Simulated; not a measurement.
# Se2Tl2P8, PBEsol with spin-orbit coupling: a self-consistent calculation at fixed positions

Program: an electronic-structure code (development build), plane waves with its own PAW datasets. The cell is a known structure type with other elements put in, at an estimated volume. It was generated, and needn't be a real material.

## Input

Lengths are in Å, energies in eV and positions fractional. Keys for the starting density, mixing and convergence are left out.

```yaml
crystal:
  lattice:
    - [3.215788, 4.774506, 0.0]
    - [3.215788, -4.774506, 0.0]
    - [0.0, 0.0, -8.429596]
  atoms:
    - { symbol: Se, position: [0.358, 0.642, 0.75] }
    - { symbol: Se, position: [0.642, 0.358, 0.25] }
    - { symbol: Tl, position: [0.0, 0.0, 0.0] }
    - { symbol: Tl, position: [0.0, 0.0, 0.5] }
    - { symbol: P, position: [0.706, 0.766, 0.75] }
    - { symbol: P, position: [0.294, 0.234, 0.25] }
    - { symbol: P, position: [0.766, 0.706, 0.25] }
    - { symbol: P, position: [0.234, 0.294, 0.75] }
    - { symbol: P, position: [0.246, 0.754, 0.93] }
    - { symbol: P, position: [0.754, 0.246, 0.43] }
    - { symbol: P, position: [0.754, 0.246, 0.07] }
    - { symbol: P, position: [0.246, 0.754, 0.57] }
kpoints:
  mp_grid: { grid: [4, 4, 2], shift: [0.0, 0.0, 0.5] }
magnetization:
  noncollinear: true
  spin_orbit: true
scf:
  occupations: { method: fermi_dirac }
hamiltonian:
  pseudopotentials: { kind: paw_fr }
  xc: pbesol
basis:
  ecutwfc: 420
```

## Result

- Free energy: -39400.8373 eV per cell, -3283.4031 eV per atom (its zero depends on the PAW datasets)
- Energy extrapolated to zero smearing: -39400.7013 eV per cell
- Valence electrons: 98
- k-points at the start of the run: 7
- Spin: spinor wavefunctions, with every site's spin moment under 0.01 μB

Electrons near each atom are the smooth valence density's integral over a sphere (radii in Å: Se 1.40, Tl 1.40, P 1.39). The spheres may overlap, only waves up to 11 Å⁻¹ are summed, and the values aren't ionic charges.

| Atom | Electrons |
|---|---|
| Se 1 | 17.42 |
| Se 2 | 17.42 |
| Tl 3 | 11.56 |
| Tl 4 | 11.56 |
| P 5 | 5.19 |
| P 6 | 5.19 |
| P 7 | 5.19 |
| P 8 | 5.19 |
| P 9 | 5.22 |
| P 10 | 5.22 |
| P 11 | 5.22 |
| P 12 | 5.22 |

Long-wave Fourier components of the smooth valence density, as its integral over the cell times exp(-iG·r), in electrons:

| h k l | d, Å | Re | Im |
|---|---|---|---|
| 0 1 0 | 5.334 | 2.26 | 0.00 |
| 1 0 0 | 5.334 | 2.26 | 0.00 |
| 1 -1 0 | 4.774 | 12.9 | 0.00 |
| 0 1 1 | 4.508 | -25.9 | 0.00 |
| 0 1 -1 | 4.508 | 25.9 | 0.00 |
| 1 0 1 | 4.508 | 25.9 | 0.00 |
| 1 0 -1 | 4.508 | -25.9 | 0.00 |
| 0 0 2 | 4.215 | -11.6 | 0.00 |
| 1 -1 1 | 4.154 | -28.8 | 0.00 |
| 1 -1 -1 | 4.154 | 28.8 | 0.00 |
| 0 1 2 | 3.307 | 30.4 | 0.00 |
| 0 1 -2 | 3.307 | 30.4 | 0.00 |
| 1 0 2 | 3.307 | 30.4 | 0.00 |
| 1 0 -2 | 3.307 | 30.4 | 0.00 |

This state isn't known to be the ground state.
